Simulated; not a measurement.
# Mo2S4, PBE: a self-consistent calculation at fixed positions

Program: an electronic-structure code (development build), plane waves with its own PAW datasets. The cell matches entry 9007661 of the Crystallography Open Database, at 1.049 times its volume per atom.

## Input

Lengths are in Å, energies in eV and positions fractional. Keys for the starting density, mixing and convergence are left out.

```yaml
crystal:
  lattice:
    - [3.21403754, 1.85562655, 12.44426966]
    - [-1.60701877, 0.92781328, 6.22213483]
    - [0.0, -1.85562655, 6.22213483]
  atoms:
    - { symbol: Mo, position: [0.0, 0.0, 0.0] }
    - { symbol: Mo, position: [0.5, 0.0, 0.0] }
    - { symbol: S, position: [0.1258, 0.2516, 0.2516] }
    - { symbol: S, position: [0.6258, 0.2516, 0.2516] }
    - { symbol: S, position: [0.20755, 0.4151, 0.4151] }
    - { symbol: S, position: [0.70755, 0.4151, 0.4151] }
kpoints:
  mp_grid: { grid: [3, 6, 6], shift: [0.0, 0.0, 0.0] }
magnetization:
  spin_polarized: false
scf:
  occupations: { method: fermi_dirac, width: 0.0374 }
hamiltonian:
  pseudopotentials: { kind: paw }
  xc: pbe
basis:
  ecutwfc: 420
```

## Result

- Free energy: -13525.5386 eV per cell, -2254.2564 eV per atom (its zero depends on the PAW datasets)
- Energy extrapolated to zero smearing: -13525.5386 eV per cell
- Valence electrons: 52
- k-points at the start of the run: 34
- Spin: not polarised

Electrons near each atom are the smooth valence density's integral over a sphere (radii in Å: Mo 1.40, S 1.32). The spheres may overlap, only waves up to 11 Å⁻¹ are summed, and the values aren't ionic charges.

| Atom | Electrons |
|---|---|
| Mo 1 | 12.93 |
| Mo 2 | 12.93 |
| S 3 | 5.48 |
| S 4 | 5.48 |
| S 5 | 5.48 |
| S 6 | 5.48 |

Long-wave Fourier components of the smooth valence density, as its integral over the cell times exp(-iG·r), in electrons:

| h k l | d, Å | Re | Im |
|---|---|---|---|
| 2 1 1 | 6.222 | 24.4 | 0.00 |
| 4 2 2 | 3.111 | 5.01 | 0.01 |
| 0 1 0 | 2.753 | 10.1 | -6.75 |
| 0 0 1 | 2.753 | 10.1 | -6.75 |
| 2 0 0 | 2.753 | 10.1 | -6.75 |
| 2 0 1 | 2.667 | 11.3 | 3.75 |
| 2 1 0 | 2.667 | 11.3 | 3.75 |
| 0 1 1 | 2.667 | 11.3 | 3.75 |
| 2 2 1 | 2.390 | 13.0 | 2.52 |
| 2 1 2 | 2.390 | 13.0 | 2.52 |
| 4 1 1 | 2.390 | 13.0 | 2.52 |
| 4 1 2 | 2.232 | 12.5 | -3.66 |
| 4 2 1 | 2.232 | 12.5 | -3.66 |
| 2 2 2 | 2.232 | 12.5 | -3.66 |

This state isn't known to be the ground state.
